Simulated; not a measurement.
# Ti2N2Cd2, a composed functional: a self-consistent calculation at fixed positions

Program: an electronic-structure code (development build), plane waves with its own PAW datasets. The cell is a known structure type with other elements put in, then strained and with its atoms displaced. It was generated, and needn't be a real material.

## Input

Lengths are in Å, energies in eV and positions fractional. Keys for the starting density, mixing and convergence are left out.

```yaml
crystal:
  lattice:
    - [3.68995, -0.040812, -0.01848]
    - [-0.034805, 3.207505, 0.017829]
    - [-0.039209, 0.044358, 7.84944]
  atoms:
    - { symbol: Ti, position: [0.007158, 0.502522, 0.078271] }
    - { symbol: Ti, position: [0.495326, 0.991154, 0.91617] }
    - { symbol: "N", position: [0.99263, 0.00519, 0.949604] }
    - { symbol: "N", position: [0.490516, 0.498965, 0.0492] }
    - { symbol: Cd, position: [0.00756, 0.991324, 0.329521] }
    - { symbol: Cd, position: [0.501431, 0.496169, 0.670355] }
kpoints:
  mp_grid: { grid: [3, 4, 2], shift: [0, 0, 0] }
magnetization:
  spin_polarized: false
scf:
  occupations: { method: fermi_dirac }
hamiltonian:
  pseudopotentials: { kind: paw }
  xc:
    exchange: hjs_pbesol
    correlation: pbesol
    exx: { coeff: 0.219, omega: 0.294 }
basis:
  ecutwfc: 420
```

## Result

The hybrid ran on the mesh above. Its free energy and density were then corrected to a 5×6×3 mesh, by adding the change that a PBEsol run showed between the two meshes.

- Free energy: -22129.3355 eV per cell, -3688.2226 eV per atom (its zero depends on the PAW datasets)
- Valence electrons: 74
- k-points at the start of the run: 14
- Spin: not polarised

Electrons near each atom are the smooth valence density's integral over a sphere (radii in Å: Ti 1.40, N 1.02, Cd 1.40). The spheres may overlap, only waves up to 11 Å⁻¹ are summed, and the values aren't ionic charges.

| Atom | Electrons |
|---|---|
| Ti 1 | 12.63 |
| Ti 2 | 12.56 |
| N 3 | 5.29 |
| N 4 | 5.29 |
| Cd 5 | 18.84 |
| Cd 6 | 18.87 |

Long-wave Fourier components of the smooth valence density, as its integral over the cell times exp(-iG·r), in electrons:

| h k l | d, Å | Re | Im |
|---|---|---|---|
| 0 0 1 | 7.849 | 10.3 | 0.36 |
| 0 0 2 | 3.924 | -1.29 | 0.35 |
| 1 0 0 | 3.689 | -0.02 | -1.27 |
| 1 0 -1 | 3.351 | 1.03 | 30.4 |
| 1 0 1 | 3.326 | -0.74 | -30.9 |
| 0 1 0 | 3.207 | -0.03 | 0.83 |
| 0 1 1 | 2.980 | 0.67 | -14.1 |
| 0 1 -1 | 2.957 | -0.93 | 14.3 |
| 1 0 -2 | 2.701 | 0.06 | -13.4 |
| 1 0 2 | 2.675 | 0.66 | 13.2 |
| 0 0 3 | 2.616 | 28.6 | 0.10 |
| 0 1 2 | 2.497 | -1.34 | 33.3 |
| 0 1 -2 | 2.470 | 0.53 | -33.1 |
| 1 -1 0 | 2.447 | 16.4 | -0.81 |

This state isn't known to be the ground state.
